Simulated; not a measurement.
# Ge2Ru2Yb, PBE0: a self-consistent calculation at fixed positions

Program: an electronic-structure code (development build), plane waves with its own PAW datasets. The cell is strained, with displaced atoms. It was generated, and needn't be a real material.

## Input

Lengths are in Å, energies in eV and positions fractional. Keys for the starting density, mixing and convergence are left out.

```yaml
crystal:
  lattice:
    - [-0.021818, 4.236784, 0.004947]
    - [4.242312, -0.021818, -0.008971]
    - [2.120667, 2.101738, -4.948365]
  atoms:
    - { symbol: Ge, position: [0.380952, 0.377215, 0.250937] }
    - { symbol: Ge, position: [0.624247, 0.628302, 0.745954] }
    - { symbol: Ru, position: [0.743317, 0.24594, 0.511545] }
    - { symbol: Ru, position: [0.242765, 0.742739, 0.510385] }
    - { symbol: Yb, position: [0.993477, 0.004973, 0.005923] }
kpoints:
  mp_grid: { grid: [3, 3, 2], shift: [0, 0, 0] }
magnetization:
  spin_polarized: false
scf:
  occupations: { method: gaussian, width: 0.0443 }
hamiltonian:
  pseudopotentials: { kind: paw }
  xc: pbe0
basis:
  ecutwfc: 420
```

## Result

The hybrid ran on the mesh above. Its free energy and density were then corrected to a 5×5×4 mesh, by adding the change that a PBE run showed between the two meshes.

- Free energy: -34145.9011 eV per cell, -6829.1802 eV per atom (its zero depends on the PAW datasets)
- Valence electrons: 84
- k-points at the start of the run: 10
- Spin: not polarised

Electrons near each atom are the smooth valence density's integral over a sphere (radii in Å: Ge 1.40, Ru 1.40, Yb 1.40). The spheres may overlap, only waves up to 11 Å⁻¹ are summed, and the values aren't ionic charges.

| Atom | Electrons |
|---|---|
| Ge 1 | 13.41 |
| Ge 2 | 13.56 |
| Ru 3 | 15.40 |
| Ru 4 | 15.40 |
| Yb 5 | 22.07 |

Long-wave Fourier components of the smooth valence density, as its integral over the cell times exp(-iG·r), in electrons:

| h k l | d, Å | Re | Im |
|---|---|---|---|
| 0 0 1 | 4.946 | -6.40 | 1.07 |
| 0 1 1 | 3.905 | 3.73 | -1.18 |
| 1 0 0 | 3.898 | 2.95 | 1.03 |
| 0 1 0 | 3.893 | 3.06 | -0.33 |
| 1 0 1 | 3.891 | 3.71 | 0.17 |
| 1 -1 0 | 3.013 | 16.5 | 1.06 |
| 1 1 1 | 2.982 | 16.5 | -1.12 |
| 0 1 2 | 2.609 | 27.7 | -1.54 |
| 1 0 -1 | 2.605 | 27.6 | 0.86 |
| 1 0 2 | 2.599 | 28.4 | -0.48 |
| 0 1 -1 | 2.598 | 27.9 | -0.24 |
| 1 -1 -1 | 2.579 | 31.5 | 2.90 |
| 1 -1 1 | 2.568 | 30.6 | -0.48 |
| 1 1 2 | 2.556 | 30.3 | -1.90 |

This state isn't known to be the ground state.
